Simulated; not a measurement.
# Te4Ti2Fe2, PBE: a self-consistent calculation at fixed positions

Program: an electronic-structure code (development build), plane waves with its own PAW datasets. The cell is a known structure type with other elements put in, at an estimated volume. It was generated, and needn't be a real material.

## Input

Lengths are in Å, energies in eV and positions fractional. Keys for the starting density, mixing and convergence are left out.

```yaml
crystal:
  lattice:
    - [0.0, 5.919004, 0.0]
    - [5.919004, 0.0, 0.0]
    - [2.959502, 2.959502, -5.84571]
  atoms:
    - { symbol: Te, position: [0.375, 0.375, 0.75] }
    - { symbol: Te, position: [0.625, 0.125, 0.25] }
    - { symbol: Te, position: [0.875, 0.875, 0.75] }
    - { symbol: Te, position: [0.125, 0.625, 0.25] }
    - { symbol: Ti, position: [0.0, 0.0, 0.0], spin: 1.0 }
    - { symbol: Ti, position: [0.75, 0.25, 0.5], spin: 1.0 }
    - { symbol: Fe, position: [0.5, 0.5, 0.0], spin: -4.0 }
    - { symbol: Fe, position: [0.25, 0.75, 0.5], spin: -4.0 }
kpoints:
  mp_grid: { grid: [4, 4, 3], shift: [0.0, 0.0, 0.5] }
magnetization:
  spin_polarized: true
scf:
  occupations: { method: methfessel_paxton, width: 0.2437 }
hamiltonian:
  pseudopotentials: { kind: paw }
  xc: pbe
basis:
  ecutwfc: 420
```

## Result

- Free energy: -41878.9801 eV per cell, -5234.8725 eV per atom (its zero depends on the PAW datasets)
- Energy extrapolated to zero smearing: -41878.9659 eV per cell
- Valence electrons: 120
- k-points at the start of the run: 17
- Spin: collinear
- Total spin moment of the cell: about -4.0 μB

Electrons near each atom are the smooth valence density's integral over a sphere (radii in Å: Te 1.40, Ti 1.40, Fe 1.40). The spheres may overlap, only waves up to 11 Å⁻¹ are summed, and the values aren't ionic charges. The spin moments are the program's own, from other spheres that don't overlap.

| Atom | Electrons | Spin moment, μB |
|---|---|---|
| Te 1 | 14.41 | -0.03 |
| Te 2 | 14.41 | -0.03 |
| Te 3 | 14.41 | -0.03 |
| Te 4 | 14.41 | -0.03 |
| Ti 5 | 11.08 | 0.64 |
| Ti 6 | 11.08 | 0.64 |
| Fe 7 | 15.51 | -2.63 |
| Fe 8 | 15.51 | -2.63 |

Long-wave Fourier components of the smooth valence density, as its integral over the cell times exp(-iG·r), in electrons:

| h k l | d, Å | Re | Im |
|---|---|---|---|
| 0 1 0 | 5.281 | -4.23 | 4.23 |
| 0 1 1 | 5.281 | -4.23 | -4.23 |
| 1 0 0 | 5.281 | -4.23 | -4.23 |
| 1 0 1 | 5.281 | -4.23 | 4.23 |
| 1 1 0 | 3.403 | 40.3 | 41.6 |
| 1 1 2 | 3.403 | 40.3 | -41.6 |
| 1 -1 1 | 3.403 | 40.3 | 41.6 |
| 1 -1 -1 | 3.403 | 40.3 | -41.6 |
| 0 1 2 | 3.255 | -4.17 | 4.17 |
| 0 1 -1 | 3.255 | -4.17 | -4.17 |
| 1 0 2 | 3.255 | -4.17 | -4.17 |
| 1 0 -1 | 3.255 | -4.17 | 4.17 |
| 0 2 1 | 2.959 | -0.09 | 0.00 |
| 2 0 1 | 2.959 | -0.09 | 0.00 |

This state isn't known to be the ground state.
